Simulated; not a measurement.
# Ni4La4Mg2, PBE: a self-consistent calculation at fixed positions

Program: an electronic-structure code (development build), plane waves with its own PAW datasets. The cell is a slab in vacuum. It was generated, and needn't be a real material.

## Input

Lengths are in Å, energies in eV and positions fractional. Keys for the starting density, mixing and convergence are left out.

```yaml
crystal:
  lattice:
    - [8.086168, 0.0, 0.0]
    - [0.312651, 7.820009, 0.0]
    - [0.0, 0.0, 18.99647636]
  atoms:
    - { symbol: Ni, position: [0.381487, 0.879595, 0.44980206] }
    - { symbol: Ni, position: [0.123571, 0.376544, 0.4474514] }
    - { symbol: Ni, position: [0.620299, 0.113832, 0.44818701] }
    - { symbol: Ni, position: [0.879857, 0.615146, 0.451261] }
    - { symbol: La, position: [0.176332, 0.667617, 0.5508081] }
    - { symbol: La, position: [0.320574, 0.161761, 0.54969686] }
    - { symbol: La, position: [0.818875, 0.313256, 0.5525486] }
    - { symbol: La, position: [0.671044, 0.809214, 0.5494412] }
    - { symbol: Mg, position: [0.999237, 0.991875, 0.44935279] }
    - { symbol: Mg, position: [0.500361, 0.492246, 0.44936574] }
kpoints:
  mp_grid: { grid: [3, 3, 1], shift: [0.5, 0.0, 0.0] }
magnetization:
  spin_polarized: false
scf:
  occupations: { method: gaussian, width: 0.1876 }
  lower_state_search: "off"
hamiltonian:
  pseudopotentials: { kind: paw }
  xc: pbe
efield:
  axis: 3
  dipole_correction: true
  amplitude: -0.004
basis:
  ecutwfc: 420
```

## Result

- Free energy: -52200.8352 eV per cell, -5220.0835 eV per atom (its zero depends on the PAW datasets)
- Energy extrapolated to zero smearing: -52200.7612 eV per cell
- Valence electrons: 136
- k-points at the start of the run: 5
- Spin: not polarised

Electrons near each atom are the smooth valence density's integral over a sphere (radii in Å: Ni 1.38, La 1.40, Mg 1.40). The spheres may overlap, only waves up to 11 Å⁻¹ are summed, and the values aren't ionic charges.

| Atom | Electrons |
|---|---|
| Ni 1 | 17.23 |
| Ni 2 | 17.20 |
| Ni 3 | 17.20 |
| Ni 4 | 17.23 |
| La 5 | 8.15 |
| La 6 | 8.17 |
| La 7 | 8.14 |
| La 8 | 8.17 |
| Mg 9 | 8.75 |
| Mg 10 | 8.76 |

Long-wave Fourier components of the smooth valence density, as its integral over the cell times exp(-iG·r), in electrons:

| h k l | d, Å | Re | Im |
|---|---|---|---|
| 0 0 1 | 18.997 | -127 | -15.4 |
| 0 0 2 | 9.498 | 103 | 30.0 |
| 1 0 0 | 8.080 | -0.74 | -0.16 |
| 0 1 0 | 7.820 | 0.40 | 0.16 |
| 1 0 1 | 7.435 | 0.49 | 0.28 |
| 1 0 -1 | 7.435 | 0.92 | -0.03 |
| 0 1 1 | 7.231 | -0.78 | -0.53 |
| 0 1 -1 | 7.231 | 0.00 | -0.07 |
| 0 0 3 | 6.332 | -69.3 | -42.2 |
| 1 0 2 | 6.154 | -0.25 | -0.28 |
| 1 0 -2 | 6.154 | -0.96 | 0.25 |
| 0 1 2 | 6.037 | 1.01 | 1.08 |
| 0 1 -2 | 6.037 | -0.33 | 0.28 |
| 1 1 0 | 5.735 | -24.4 | -0.77 |

This state isn't known to be the ground state.
